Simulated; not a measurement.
# TlRhAl4Si2, r2SCAN: a self-consistent calculation at fixed positions

Program: an electronic-structure code (development build), plane waves with its own PAW datasets. The cell is a known structure type with other elements put in, at an estimated volume. It was generated, and needn't be a real material.

## Input

Lengths are in Å, energies in eV and positions fractional. Keys for the starting density, mixing and convergence are left out.

```yaml
crystal:
  lattice:
    - [4.194637, 0.0, 0.0]
    - [0.0, 4.194637, 0.0]
    - [0.0, 0.0, 8.325993]
  atoms:
    - { symbol: Tl, position: [0.0, 0.0, 0.5] }
    - { symbol: Rh, position: [0.0, 0.0, 0.0] }
    - { symbol: Al, position: [0.0, 0.5, 0.168] }
    - { symbol: Al, position: [0.5, 0.0, 0.168] }
    - { symbol: Al, position: [0.0, 0.5, 0.832] }
    - { symbol: Al, position: [0.5, 0.0, 0.832] }
    - { symbol: Si, position: [0.5, 0.5, 0.3574] }
    - { symbol: Si, position: [0.5, 0.5, 0.6426] }
kpoints:
  mp_grid: { grid: [4, 4, 2], shift: [0.0, 0.0, 0.5] }
magnetization:
  spin_polarized: false
scf:
  occupations: { method: fermi_dirac }
  lower_state_search: "off"
hamiltonian:
  pseudopotentials: { kind: paw }
  xc: r2scan
basis:
  ecutwfc: 500
```

## Result

- Free energy: -21315.3657 eV per cell, -2664.4207 eV per atom (its zero depends on the PAW datasets)
- Energy extrapolated to zero smearing: -21315.3301 eV per cell
- Valence electrons: 50
- k-points at the start of the run: 6
- Spin: not polarised

Electrons near each atom are the smooth valence density's integral over a sphere (radii in Å: Tl 1.40, Rh 1.40, Al 1.40, Si 1.40). The spheres may overlap, only waves up to 11 Å⁻¹ are summed, and the values aren't ionic charges.

| Atom | Electrons |
|---|---|
| Tl 1 | 11.27 |
| Rh 2 | 16.70 |
| Al 3 | 2.19 |
| Al 4 | 2.19 |
| Al 5 | 2.19 |
| Al 6 | 2.19 |
| Si 7 | 3.41 |
| Si 8 | 3.41 |

Long-wave Fourier components of the smooth valence density, as its integral over the cell times exp(-iG·r), in electrons:

| h k l | d, Å | Re | Im |
|---|---|---|---|
| 0 0 1 | 8.326 | 4.74 | 0.00 |
| 0 1 0 | 4.195 | 18.4 | 0.00 |
| 1 0 0 | 4.195 | 18.4 | 0.00 |
| 0 0 2 | 4.163 | 18.9 | 0.00 |
| 0 1 1 | 3.746 | 6.39 | 0.00 |
| 0 1 -1 | 3.746 | 6.39 | 0.00 |
| 1 0 1 | 3.746 | 6.39 | 0.00 |
| 1 0 -1 | 3.746 | 6.39 | 0.00 |
| 1 1 0 | 2.966 | 17.8 | 0.00 |
| 1 -1 0 | 2.966 | 17.8 | 0.00 |
| 0 1 2 | 2.955 | 17.9 | 0.00 |
| 0 1 -2 | 2.955 | 17.9 | 0.00 |
| 1 0 2 | 2.955 | 17.9 | 0.00 |
| 1 0 -2 | 2.955 | 17.9 | 0.00 |

This state isn't known to be the ground state.
